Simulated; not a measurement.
# SnTl2As2S6, PBE: a self-consistent calculation at fixed positions

Program: an electronic-structure code (development build), plane waves with its own PAW datasets. The cell is strained, with displaced atoms. It was generated, and needn't be a real material.

## Input

Lengths are in Å, energies in eV and positions fractional. Keys for the starting density, mixing and convergence are left out.

```yaml
crystal:
  lattice:
    - [6.80873, -0.021226, 0.03735]
    - [-3.422747, 5.878504, -0.003155]
    - [0.040056, 0.019219, 7.267042]
  atoms:
    - { symbol: Sn, position: [0.975523, 0.004557, 0.002389] }
    - { symbol: Tl, position: [0.338756, 0.627064, 0.367606] }
    - { symbol: Tl, position: [0.65746, 0.324503, 0.627395] }
    - { symbol: As, position: [0.342839, 0.715075, 0.920398] }
    - { symbol: As, position: [0.667729, 0.313692, 0.082686] }
    - { symbol: S, position: [0.191471, 0.355022, 0.75065] }
    - { symbol: S, position: [0.667957, 0.888174, 0.782537] }
    - { symbol: S, position: [0.134365, 0.801191, 0.78325] }
    - { symbol: S, position: [0.757108, 0.652661, 0.229843] }
    - { symbol: S, position: [0.349629, 0.143317, 0.261225] }
    - { symbol: S, position: [0.893157, 0.21163, 0.244563] }
kpoints:
  mp_grid: { grid: [3, 3, 3], shift: [0.0, 0.0, 0.0] }
magnetization:
  spin_polarized: false
scf:
  occupations: { method: fermi_dirac }
  lower_state_search: "off"
hamiltonian:
  pseudopotentials: { kind: paw }
  xc: pbe
basis:
  ecutwfc: 420
```

## Result

- Free energy: -44039.5103 eV per cell, -4003.5918 eV per atom (its zero depends on the PAW datasets)
- Energy extrapolated to zero smearing: -44039.5058 eV per cell
- Valence electrons: 106
- k-points at the start of the run: 14
- Spin: not polarised

Electrons near each atom are the smooth valence density's integral over a sphere (radii in Å: Sn 1.40, Tl 1.40, As 1.40, S 1.32). The spheres may overlap, only waves up to 11 Å⁻¹ are summed, and the values aren't ionic charges.

| Atom | Electrons |
|---|---|
| Sn 1 | 12.17 |
| Tl 2 | 11.15 |
| Tl 3 | 11.11 |
| As 4 | 14.40 |
| As 5 | 14.07 |
| S 6 | 5.17 |
| S 7 | 5.46 |
| S 8 | 5.46 |
| S 9 | 5.26 |
| S 10 | 5.24 |
| S 11 | 5.31 |

Long-wave Fourier components of the smooth valence density, as the integral over the cell of the density times exp(-iG·r), in electrons:

| h k l | d, Å | Re | Im |
|---|---|---|---|
| 0 0 1 | 7.267 | 23.4 | -0.86 |
| 1 -1 0 | 5.905 | -9.38 | 3.75 |
| 1 0 0 | 5.873 | -9.98 | 2.00 |
| 0 1 0 | 5.868 | -4.98 | -2.13 |
| 1 -1 1 | 4.598 | -1.66 | -3.14 |
| 1 0 1 | 4.595 | 12.1 | 3.57 |
| 0 1 1 | 4.577 | 4.84 | 6.99 |
| 1 -1 -1 | 4.567 | 4.45 | 5.02 |
| 0 1 -1 | 4.553 | 19.2 | 0.25 |
| 1 0 -1 | 4.541 | 1.61 | 1.88 |
| 0 0 2 | 3.633 | 0.05 | 1.64 |
| 2 -1 0 | 3.404 | 37.8 | 4.21 |
| 1 -2 0 | 3.401 | 35.5 | -0.12 |
| 1 1 0 | 3.383 | 38.2 | 0.61 |

This state isn't known to be the ground state.
